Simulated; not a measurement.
# B2, PBE: a self-consistent calculation at fixed positions

Program: an electronic-structure code (development build), plane waves with its own PAW datasets. The cell is a crystal's, with a point defect. It was generated, and needn't be a real material.

## Input

Lengths are in Å, energies in eV and positions fractional. Keys for the starting density, mixing and convergence are left out.

```yaml
crystal:
  lattice:
    - [1.632373, 2.821567, 0.00636]
    - [-1.623207, 2.816275, 0.00167]
    - [0.005395, 0.005333, 3.720863]
  atoms:
    - { symbol: B, position: [0.325333, 0.323919, 0.499497] }
    - { symbol: B, position: [0.68757, 0.661804, 0.496443] }
kpoints:
  mp_grid: { grid: [6, 6, 5], shift: [0.5, 0.5, 0.0] }
magnetization:
  spin_polarized: false
scf:
  occupations: { method: gaussian, width: 0.0238 }
  lower_state_search: "off"
hamiltonian:
  pseudopotentials: { kind: paw }
  xc: pbe
basis:
  ecutwfc: 420
```

## Result

- Free energy: -308.6071 eV per cell, -154.3036 eV per atom (its zero depends on the PAW datasets)
- Energy extrapolated to zero smearing: -308.6067 eV per cell
- Valence electrons: 6
- k-points at the start of the run: 90
- Spin: not polarised

Electrons near each atom are the smooth valence density's integral over a sphere (radii in Å: B 1.15). The spheres may overlap, only waves up to 11 Å⁻¹ are summed, and the values aren't ionic charges.

| Atom | Electrons |
|---|---|
| B 1 | 2.58 |
| B 2 | 2.58 |

Long-wave Fourier components of the smooth valence density, as its integral over the cell times exp(-iG·r), in electrons:

| h k l | d, Å | Re | Im |
|---|---|---|---|
| 0 0 1 | 3.721 | -3.57 | -0.05 |
| 1 0 0 | 2.823 | -0.85 | 0.03 |
| 1 1 0 | 2.819 | -1.30 | -0.01 |
| 0 1 0 | 2.815 | -1.01 | -0.05 |
| 1 0 1 | 2.253 | 0.55 | -0.02 |
| 1 1 1 | 2.250 | 0.85 | 0.01 |
| 0 1 -1 | 2.246 | 0.65 | 0.02 |
| 1 0 -1 | 2.245 | 0.53 | -0.03 |
| 0 1 1 | 2.244 | 0.66 | 0.04 |
| 1 1 -1 | 2.244 | 0.86 | -0.01 |
| 0 0 2 | 1.860 | 1.09 | 0.03 |
| 2 1 0 | 1.630 | 0.04 | 0.00 |
| 1 -1 0 | 1.628 | -0.08 | 0.01 |
| 1 2 0 | 1.625 | 0.11 | 0.01 |

This state isn't known to be the ground state.
